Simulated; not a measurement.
# NaCrSe2, PBE: a self-consistent calculation at fixed positions

Program: an electronic-structure code (development build), plane waves with its own PAW datasets. The cell matches entry 9012111 of the Crystallography Open Database, at 1.021 times its volume per atom.

## Input

Lengths are in Å, energies in eV and positions fractional. Keys for the starting density, mixing and convergence are left out.

```yaml
crystal:
  lattice:
    - [1.878925, 3.254388, 0.0]
    - [-1.878925, 3.254388, 0.0]
    - [0.0, -2.169592, 6.845213]
  atoms:
    - { symbol: Na, position: [0.5, 0.5, 0.5] }
    - { symbol: Cr, position: [0.0, 0.0, 0.0] }
    - { symbol: Se, position: [0.2656, 0.2656, 0.7968] }
    - { symbol: Se, position: [0.7344, 0.7344, 0.2032] }
kpoints:
  mp_grid: { grid: [6, 6, 3], shift: [0.5, 0.5, 0.0] }
magnetization:
  spin_polarized: false
scf:
  occupations: { method: methfessel_paxton, width: 0.0178 }
  lower_state_search: "off"
hamiltonian:
  pseudopotentials: { kind: paw }
  xc: pbe
basis:
  ecutwfc: 420
```

## Result

- Free energy: -15804.0279 eV per cell, -3951.0070 eV per atom (its zero depends on the PAW datasets)
- Energy extrapolated to zero smearing: -15804.0279 eV per cell
- Valence electrons: 55
- k-points at the start of the run: 33
- Spin: not polarised

Electrons near each atom are the smooth valence density's integral over a sphere (radii in Å: Na 1.40, Cr 1.40, Se 1.40). The spheres may overlap, only waves up to 11 Å⁻¹ are summed, and the values aren't ionic charges.

| Atom | Electrons |
|---|---|
| Na 1 | 8.29 |
| Cr 2 | 13.20 |
| Se 3 | 15.08 |
| Se 4 | 15.08 |

Long-wave Fourier components of the smooth valence density, as its integral over the cell times exp(-iG·r), in electrons:

| h k l | d, Å | Re | Im |
|---|---|---|---|
| 0 0 1 | 6.845 | 13.0 | 0.00 |
| 0 0 2 | 3.423 | -2.63 | 0.00 |
| 1 1 -1 | 3.214 | 0.74 | 0.00 |
| 0 1 0 | 3.214 | 0.73 | 0.00 |
| 1 0 0 | 3.214 | 0.73 | 0.00 |
| 1 1 0 | 3.102 | -5.57 | 0.00 |
| 0 1 -1 | 3.102 | -5.58 | 0.00 |
| 1 0 -1 | 3.102 | -5.58 | 0.00 |
| 1 1 -2 | 2.749 | 34.1 | 0.00 |
| 0 1 1 | 2.749 | 34.1 | 0.00 |
| 1 0 1 | 2.749 | 34.1 | 0.00 |
| 1 1 1 | 2.551 | -6.98 | 0.00 |
| 0 1 -2 | 2.551 | -6.98 | 0.00 |
| 1 0 -2 | 2.551 | -6.98 | 0.00 |

This state isn't known to be the ground state.
